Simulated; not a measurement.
# Pb4Os4B4, revPBE: a self-consistent calculation at fixed positions

Program: an electronic-structure code (development build), plane waves with its own PAW datasets. The cell is a known structure type with other elements put in, then strained and with its atoms displaced. It was generated, and needn't be a real material.

## Input

Lengths are in Å, energies in eV and positions fractional. Keys for the starting density, mixing and convergence are left out.

```yaml
crystal:
  lattice:
    - [6.659881, -0.046576, -0.004251]
    - [-0.026562, 3.775322, -0.007407]
    - [-0.004932, -0.015072, 7.669868]
  atoms:
    - { symbol: Pb, position: [0.029718, 0.242864, 0.178789] }
    - { symbol: Pb, position: [0.47722, 0.742478, 0.675528] }
    - { symbol: Pb, position: [0.517909, 0.282409, 0.320595] }
    - { symbol: Pb, position: [0.973964, 0.753143, 0.818769] }
    - { symbol: Os, position: [0.14682, 0.256393, 0.558132] }
    - { symbol: Os, position: [0.371411, 0.75846, 0.056106] }
    - { symbol: Os, position: [0.64353, 0.246995, 0.926735] }
    - { symbol: Os, position: [0.865266, 0.752497, 0.435589] }
    - { symbol: B, position: [0.767525, 0.251604, 0.635689] }
    - { symbol: B, position: [0.738086, 0.734913, 0.131186] }
    - { symbol: B, position: [0.270558, 0.26911, 0.876642] }
    - { symbol: B, position: [0.226486, 0.73303, 0.386532] }
kpoints:
  mp_grid: { grid: [3, 5, 3], shift: [0.0, 0.5, 0.5] }
magnetization:
  spin_polarized: false
scf:
  occupations: { method: fermi_dirac }
  lower_state_search: "off"
hamiltonian:
  pseudopotentials: { kind: paw }
  xc: revpbe
basis:
  ecutwfc: 420
```

## Result

- Free energy: -93860.1287 eV per cell, -7821.6774 eV per atom (its zero depends on the PAW datasets)
- Energy extrapolated to zero smearing: -93859.9827 eV per cell
- Valence electrons: 132
- k-points at the start of the run: 23
- Spin: not polarised

Electrons near each atom are the smooth valence density's integral over a sphere (radii in Å: Pb 1.40, Os 1.40, B 1.15). The spheres may overlap, only waves up to 11 Å⁻¹ are summed, and the values aren't ionic charges.

| Atom | Electrons |
|---|---|
| Pb 1 | 12.10 |
| Pb 2 | 12.13 |
| Pb 3 | 12.11 |
| Pb 4 | 12.11 |
| Os 5 | 14.78 |
| Os 6 | 14.73 |
| Os 7 | 14.76 |
| Os 8 | 14.73 |
| B 9 | 2.51 |
| B 10 | 2.47 |
| B 11 | 2.50 |
| B 12 | 2.58 |

Long-wave Fourier components of the smooth valence density, as its integral over the cell times exp(-iG·r), in electrons:

| h k l | d, Å | Re | Im |
|---|---|---|---|
| 0 0 1 | 7.670 | -0.69 | 1.03 |
| 1 0 0 | 6.659 | -0.67 | -0.43 |
| 1 0 -1 | 5.032 | -11.7 | 2.15 |
| 1 0 1 | 5.025 | -14.0 | 0.31 |
| 0 0 2 | 3.835 | 8.11 | 1.88 |
| 0 1 0 | 3.775 | -1.77 | 0.18 |
| 0 1 -1 | 3.392 | 11.9 | -0.74 |
| 0 1 1 | 3.382 | -7.95 | 0.75 |
| 2 0 0 | 3.330 | 18.8 | 0.74 |
| 1 0 -2 | 3.325 | 19.2 | -2.32 |
| 1 0 2 | 3.321 | -19.7 | -1.57 |
| 1 -1 0 | 3.304 | 3.10 | 0.28 |
| 1 1 0 | 3.264 | 0.76 | 0.16 |
| 2 0 -1 | 3.056 | -4.21 | 1.67 |

This state isn't known to be the ground state.
